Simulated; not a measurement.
# Ni2HoSi2, a composed functional: a self-consistent calculation at fixed positions

Program: an electronic-structure code (development build), plane waves with its own PAW datasets. The cell matches entry 1537823 of the Crystallography Open Database, at 1.029 times its volume per atom.

## Input

Lengths are in Å, energies in eV and positions fractional. Keys for the starting density, mixing and convergence are left out.

```yaml
crystal:
  lattice:
    - [0.0, 3.975498, 0.0]
    - [3.975498, 0.0, 0.0]
    - [1.987749, 1.987749, -4.808859]
  atoms:
    - { symbol: Ni, position: [0.75, 0.25, 0.5] }
    - { symbol: Ni, position: [0.25, 0.75, 0.5] }
    - { symbol: Ho, position: [0.0, 0.0, 0.0] }
    - { symbol: Si, position: [0.39, 0.39, 0.22] }
    - { symbol: Si, position: [0.61, 0.61, 0.78] }
kpoints:
  mp_grid: { grid: [5, 5, 4], shift: [0.5, 0.5, 0.0] }
magnetization:
  spin_polarized: false
scf:
  occupations: { method: cold, width: 0.0515 }
hamiltonian:
  pseudopotentials: { kind: paw }
  xc: { exchange: r2scan, correlation: pbesol }
basis:
  ecutwfc: 500
```

## Result

- Free energy: -24324.3668 eV per cell, -4864.8734 eV per atom (its zero depends on the PAW datasets)
- Energy extrapolated to zero smearing: -24324.3645 eV per cell
- Valence electrons: 65
- k-points at the start of the run: 51 (the crystal's symmetry wasn't imposed)
- Spin: not polarised

Electrons near each atom are the smooth valence density's integral over a sphere (radii in Å: Ni 1.38, Ho 1.40, Si 1.40). The spheres may overlap, only waves up to 11 Å⁻¹ are summed, and the values aren't ionic charges.

| Atom | Electrons |
|---|---|
| Ni 1 | 17.79 |
| Ni 2 | 17.79 |
| Ho 3 | 18.94 |
| Si 4 | 3.86 |
| Si 5 | 3.86 |

Long-wave Fourier components of the smooth valence density, as its integral over the cell times exp(-iG·r), in electrons:

| h k l | d, Å | Re | Im |
|---|---|---|---|
| 0 0 1 | 4.809 | -13.9 | 0.00 |
| 0 1 0 | 3.674 | 12.6 | 0.00 |
| 0 1 1 | 3.674 | 12.6 | 0.00 |
| 1 0 0 | 3.674 | 12.6 | 0.00 |
| 1 0 1 | 3.674 | 12.6 | 0.00 |
| 1 1 1 | 2.811 | -11.8 | 0.00 |
| 1 -1 0 | 2.811 | -11.8 | 0.00 |
| 0 1 2 | 2.496 | 12.2 | 0.00 |
| 0 1 -1 | 2.496 | 12.2 | 0.00 |
| 1 0 2 | 2.496 | 12.2 | 0.00 |
| 1 0 -1 | 2.496 | 12.2 | 0.00 |
| 1 1 0 | 2.427 | 35.8 | 0.00 |
| 1 1 2 | 2.427 | 35.8 | 0.00 |
| 1 -1 1 | 2.427 | 35.8 | 0.00 |

This state isn't known to be the ground state.
